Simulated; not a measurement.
# Se8Cu4Sm4, PBE: a self-consistent calculation at fixed positions

Program: an electronic-structure code (development build), plane waves with its own PAW datasets. The cell is strained, with displaced atoms. It was generated, and needn't be a real material.

## Input

Lengths are in Å, energies in eV and positions fractional. Keys for the starting density, mixing and convergence are left out.

```yaml
crystal:
  lattice:
    - [6.747235, 0.139184, -0.006714]
    - [0.154155, 7.587652, -0.013654]
    - [-0.893811, -0.031272, 7.265612]
  atoms:
    - { symbol: Se, position: [0.099553, 0.408057, 0.275308] }
    - { symbol: Se, position: [0.898796, 0.888329, 0.20699] }
    - { symbol: Se, position: [0.908338, 0.620308, 0.72673] }
    - { symbol: Se, position: [0.098297, 0.109824, 0.783369] }
    - { symbol: Cu, position: [0.07801, 0.653347, 0.043633] }
    - { symbol: Cu, position: [0.907801, 0.173378, 0.437426] }
    - { symbol: Cu, position: [0.943861, 0.344054, 0.948058] }
    - { symbol: Cu, position: [0.068576, 0.836996, 0.55278] }
    - { symbol: Sm, position: [0.308197, 0.043804, 0.20155] }
    - { symbol: Sm, position: [0.696356, 0.548353, 0.285514] }
    - { symbol: Sm, position: [0.710923, 0.959089, 0.808692] }
    - { symbol: Sm, position: [0.297671, 0.459091, 0.699636] }
    - { symbol: Se, position: [0.576431, 0.285968, 0.006859] }
    - { symbol: Se, position: [0.428089, 0.780694, 0.511245] }
    - { symbol: Se, position: [0.416998, 0.741882, 0.007716] }
    - { symbol: Se, position: [0.575847, 0.233264, 0.498496] }
kpoints:
  mp_grid: { grid: [3, 3, 3], shift: [0.5, 0.5, 0.0] }
magnetization:
  spin_polarized: false
scf:
  occupations: { method: fermi_dirac }
  lower_state_search: "off"
hamiltonian:
  pseudopotentials: { kind: paw }
  xc: pbe
basis:
  ecutwfc: 420
```

## Result

- Free energy: -103232.1052 eV per cell, -6452.0066 eV per atom (its zero depends on the PAW datasets)
- Energy extrapolated to zero smearing: -103230.4556 eV per cell
- Valence electrons: 268
- k-points at the start of the run: 14
- Spin: not polarised

Electrons near each atom are the smooth valence density's integral over a sphere (radii in Å: Se 1.40, Cu 1.40, Sm 1.40). The spheres may overlap, only waves up to 11 Å⁻¹ are summed, and the values aren't ionic charges.

| Atom | Electrons |
|---|---|
| Se 1 | 15.09 |
| Se 2 | 15.05 |
| Se 3 | 15.12 |
| Se 4 | 15.06 |
| Cu 5 | 18.59 |
| Cu 6 | 18.36 |
| Cu 7 | 18.48 |
| Cu 8 | 18.41 |
| Sm 9 | 13.62 |
| Sm 10 | 13.62 |
| Sm 11 | 13.62 |
| Sm 12 | 13.60 |
| Se 13 | 15.08 |
| Se 14 | 15.08 |
| Se 15 | 15.13 |
| Se 16 | 15.11 |

Long-wave Fourier components of the smooth valence density, as its integral over the cell times exp(-iG·r), in electrons:

| h k l | d, Å | Re | Im |
|---|---|---|---|
| 0 1 0 | 7.583 | -2.63 | 2.03 |
| 0 0 1 | 7.265 | 5.08 | -0.99 |
| 1 0 0 | 6.692 | 42.8 | -0.17 |
| 0 1 -1 | 5.255 | -17.1 | -0.05 |
| 1 0 -1 | 5.254 | 0.80 | -5.90 |
| 0 1 1 | 5.237 | -21.9 | 2.94 |
| 1 1 0 | 5.121 | 15.2 | 4.15 |
| 1 -1 0 | 4.920 | -22.2 | 0.90 |
| 1 0 1 | 4.646 | 6.63 | 1.32 |
| 1 1 -1 | 4.389 | -10.4 | -0.90 |
| 1 -1 -1 | 4.251 | -6.63 | -1.47 |
| 1 1 1 | 4.007 | -34.1 | -1.41 |
| 1 -1 1 | 3.917 | -26.6 | 4.07 |
| 0 2 0 | 3.791 | -29.4 | 5.05 |

This state isn't known to be the ground state.
